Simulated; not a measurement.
# CuO4H10, r2SCAN: a self-consistent calculation at fixed positions

Program: an electronic-structure code (development build), plane waves with its own PAW datasets. The cell is a known structure type with other elements put in, then strained and with its atoms displaced. It was generated, and needn't be a real material.

## Input

Lengths are in Å, energies in eV and positions fractional. Keys for the starting density, mixing and convergence are left out.

```yaml
crystal:
  lattice:
    - [4.35279, 0.074404, 0.014918]
    - [1.091217, 5.412592, 0.01602]
    - [1.457334, 0.971144, 5.591656]
  atoms:
    - { symbol: Cu, position: [0.013033, 0.977572, 0.023653] }
    - { symbol: O, position: [0.355898, 0.2551, 0.131748] }
    - { symbol: O, position: [0.653567, 0.74968, 0.904189] }
    - { symbol: O, position: [0.388287, 0.729606, 0.638391] }
    - { symbol: O, position: [0.605125, 0.274172, 0.369058] }
    - { symbol: H, position: [0.404498, 0.784381, 0.824131] }
    - { symbol: H, position: [0.585704, 0.193813, 0.181738] }
    - { symbol: H, position: [0.007823, 0.268549, 0.717752] }
    - { symbol: H, position: [0.993342, 0.748224, 0.279077] }
    - { symbol: H, position: [0.110315, 0.78076, 0.364911] }
    - { symbol: H, position: [0.870454, 0.217052, 0.625537] }
    - { symbol: H, position: [0.120215, 0.594508, 0.221963] }
    - { symbol: H, position: [0.892834, 0.415564, 0.770418] }
    - { symbol: H, position: [0.216412, 0.275151, 0.642861] }
    - { symbol: H, position: [0.756785, 0.702274, 0.365554] }
kpoints:
  mp_grid: { grid: [4, 4, 3], shift: [0.5, 0.5, 0.0] }
magnetization:
  spin_polarized: false
scf:
  occupations: { method: gaussian, width: 0.0944 }
  lower_state_search: "off"
hamiltonian:
  pseudopotentials: { kind: paw }
  xc: r2scan
basis:
  ecutwfc: 500
```

## Result

- Free energy: -9038.9588 eV per cell, -602.5973 eV per atom (its zero depends on the PAW datasets)
- Energy extrapolated to zero smearing: -9038.9423 eV per cell
- Valence electrons: 53
- k-points at the start of the run: 24
- Spin: not polarised

Electrons near each atom are the smooth valence density's integral over a sphere (radii in Å: Cu 1.40, O 0.95, H 0.66). The spheres may overlap, only waves up to 11 Å⁻¹ are summed, and the values aren't ionic charges.

| Atom | Electrons |
|---|---|
| Cu 1 | 18.00 |
| O 2 | 5.52 |
| O 3 | 5.41 |
| O 4 | 5.40 |
| O 5 | 5.35 |
| H 6 | 0.78 |
| H 7 | 0.93 |
| H 8 | 0.84 |
| H 9 | 0.85 |
| H 10 | 0.59 |
| H 11 | 0.51 |
| H 12 | 0.48 |
| H 13 | 0.51 |
| H 14 | 0.53 |
| H 15 | 0.46 |

Long-wave Fourier components of the smooth valence density, as its integral over the cell times exp(-iG·r), in electrons:

| h k l | d, Å | Re | Im |
|---|---|---|---|
| 0 0 1 | 5.585 | 16.5 | -3.31 |
| 0 1 0 | 5.315 | 14.2 | 2.54 |
| 0 1 1 | 4.223 | 5.52 | 0.97 |
| 1 0 0 | 4.149 | 4.34 | -1.30 |
| 1 0 1 | 3.746 | 14.3 | -2.33 |
| 1 1 0 | 3.577 | 14.5 | 1.26 |
| 0 1 -1 | 3.561 | 26.3 | 5.37 |
| 1 1 1 | 3.537 | 17.5 | -1.00 |
| 1 -1 0 | 3.031 | 15.6 | -3.45 |
| 1 0 -1 | 3.028 | 14.4 | 0.92 |
| 0 0 2 | 2.792 | 10.8 | -4.49 |
| 1 -1 1 | 2.738 | 9.36 | -5.45 |
| 1 1 -1 | 2.668 | -5.31 | 2.28 |
| 0 1 2 | 2.664 | 11.7 | -0.79 |

This state isn't known to be the ground state.
